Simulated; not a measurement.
# Zn13Fe, r2SCAN: a self-consistent calculation at fixed positions

Program: an electronic-structure code (development build), plane waves with its own PAW datasets. The cell is strained, with displaced atoms. It was generated, and needn't be a real material.

## Input

Lengths are in Å, energies in eV and positions fractional. Keys for the starting density, mixing and convergence are left out.

```yaml
crystal:
  lattice:
    - [3.612472, 3.855533, 3.93523]
    - [3.498659, -3.976574, 4.151712]
    - [3.11933, 0.160837, -4.150454]
  atoms:
    - { symbol: Zn, position: [0.999334, 0.01184, 0.011403] }
    - { symbol: Fe, position: [0.000716, 0.999435, 0.504642] }
    - { symbol: Zn, position: [0.614574, 0.612129, 0.920558] }
    - { symbol: Zn, position: [0.391957, 0.382296, 0.07493] }
    - { symbol: Zn, position: [0.217286, 0.225312, 0.378546] }
    - { symbol: Zn, position: [0.777246, 0.78559, 0.613818] }
    - { symbol: Zn, position: [0.378245, 0.77669, 0.322524] }
    - { symbol: Zn, position: [0.226311, 0.627278, 0.692357] }
    - { symbol: Zn, position: [0.62467, 0.222309, 0.696195] }
    - { symbol: Zn, position: [0.784792, 0.370646, 0.32776] }
    - { symbol: Zn, position: [0.342631, 0.997072, 0.803816] }
    - { symbol: Zn, position: [0.992097, 0.644889, 0.200745] }
    - { symbol: Zn, position: [0.643873, 0.998688, 0.206392] }
    - { symbol: Zn, position: [0.992548, 0.358051, 0.804009] }
kpoints:
  mp_grid: { grid: [3, 3, 4], shift: [0.0, 0.5, 0.5] }
magnetization:
  spin_polarized: false
scf:
  occupations: { method: fermi_dirac, width: 0.0272 }
  lower_state_search: "off"
hamiltonian:
  pseudopotentials: { kind: paw }
  xc: r2scan
basis:
  ecutwfc: 500
```

## Result

- Free energy: -47718.7582 eV per cell, -3408.4827 eV per atom (its zero depends on the PAW datasets)
- Energy extrapolated to zero smearing: -47718.7528 eV per cell
- Valence electrons: 172
- k-points at the start of the run: 18
- Spin: not polarised

Electrons near each atom are the smooth valence density's integral over a sphere (radii in Å: Zn 1.40, Fe 1.40). The spheres may overlap, only waves up to 11 Å⁻¹ are summed, and the values aren't ionic charges.

| Atom | Electrons |
|---|---|
| Zn 1 | 11.34 |
| Fe 2 | 15.80 |
| Zn 3 | 11.33 |
| Zn 4 | 11.32 |
| Zn 5 | 11.26 |
| Zn 6 | 11.28 |
| Zn 7 | 11.22 |
| Zn 8 | 11.16 |
| Zn 9 | 11.27 |
| Zn 10 | 11.20 |
| Zn 11 | 11.30 |
| Zn 12 | 11.30 |
| Zn 13 | 11.28 |
| Zn 14 | 11.36 |

Long-wave Fourier components of the smooth valence density, as its integral over the cell times exp(-iG·r), in electrons:

| h k l | d, Å | Re | Im |
|---|---|---|---|
| 0 1 0 | 6.311 | 10.3 | -0.85 |
| 1 0 0 | 6.251 | 10.5 | 0.91 |
| 1 1 0 | 5.271 | 7.30 | -2.03 |
| 0 0 1 | 5.077 | -4.44 | 0.28 |
| 0 1 -1 | 4.328 | -13.6 | -0.83 |
| 1 1 -1 | 4.095 | -8.32 | -2.72 |
| 1 0 -1 | 4.091 | -14.0 | -0.04 |
| 1 -1 0 | 3.910 | 6.32 | 0.74 |
| 1 0 1 | 3.806 | -11.3 | -1.44 |
| 0 1 1 | 3.666 | -12.1 | -2.29 |
| 1 1 1 | 3.334 | 0.65 | 2.50 |
| 1 2 0 | 3.218 | 5.28 | -1.10 |
| 2 1 0 | 3.194 | 2.60 | -3.11 |
| 1 -1 1 | 3.189 | 5.30 | -2.35 |

This state isn't known to be the ground state.
